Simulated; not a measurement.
# CaRu2Sb2, PBE: a self-consistent calculation at fixed positions

Program: an electronic-structure code (development build), plane waves with its own PAW datasets. The cell is a known structure type with other elements put in, at an estimated volume. It was generated, and needn't be a real material.

## Input

Lengths are in Å, energies in eV and positions fractional. Keys for the starting density, mixing and convergence are left out.

```yaml
crystal:
  lattice:
    - [4.558438, 0.0, 0.0]
    - [-2.279219, 3.947725, 0.0]
    - [0.0, 0.0, 7.414799]
  atoms:
    - { symbol: Ca, position: [0.0, 0.0, 0.0] }
    - { symbol: Ru, position: [0.3333, 0.6667, 0.6315] }
    - { symbol: Ru, position: [0.6667, 0.3333, 0.3685] }
    - { symbol: Sb, position: [0.3333, 0.6667, 0.246] }
    - { symbol: Sb, position: [0.6667, 0.3333, 0.754] }
kpoints:
  mp_grid: { grid: [5, 5, 3], shift: [0.0, 0.0, 0.0] }
magnetization:
  spin_polarized: false
scf:
  occupations: { method: fermi_dirac }
  lower_state_search: "off"
hamiltonian:
  pseudopotentials: { kind: paw }
  xc: pbe
basis:
  ecutwfc: 420
```

## Result

- Free energy: -26542.9233 eV per cell, -5308.5847 eV per atom (its zero depends on the PAW datasets)
- Energy extrapolated to zero smearing: -26542.8371 eV per cell
- Valence electrons: 72
- k-points at the start of the run: 24
- Spin: not polarised

Electrons near each atom are the smooth valence density's integral over a sphere (radii in Å: Ca 1.40, Ru 1.40, Sb 1.40). The spheres may overlap, only waves up to 11 Å⁻¹ are summed, and the values aren't ionic charges.

| Atom | Electrons |
|---|---|
| Ca 1 | 8.41 |
| Ru 2 | 14.80 |
| Ru 3 | 14.80 |
| Sb 4 | 13.15 |
| Sb 5 | 13.15 |

Long-wave Fourier components of the smooth valence density, as its integral over the cell times exp(-iG·r), in electrons:

| h k l | d, Å | Re | Im |
|---|---|---|---|
| 0 0 1 | 7.415 | -10.4 | 0.00 |
| 0 1 0 | 3.948 | -15.8 | 0.00 |
| 1 0 0 | 3.948 | -15.8 | 0.00 |
| 1 -1 0 | 3.948 | -15.8 | 0.00 |
| 0 0 2 | 3.707 | -16.1 | 0.00 |
| 0 1 1 | 3.485 | 16.6 | 0.00 |
| 0 1 -1 | 3.485 | 9.99 | 0.00 |
| 1 0 1 | 3.485 | 9.99 | 0.00 |
| 1 0 -1 | 3.485 | 16.6 | 0.00 |
| 1 -1 1 | 3.485 | 16.6 | 0.00 |
| 1 -1 -1 | 3.485 | 10.0 | 0.00 |
| 0 1 2 | 2.703 | 29.5 | 0.00 |
| 0 1 -2 | 2.703 | -1.75 | 0.00 |
| 1 0 2 | 2.703 | -1.75 | 0.00 |

This state isn't known to be the ground state.
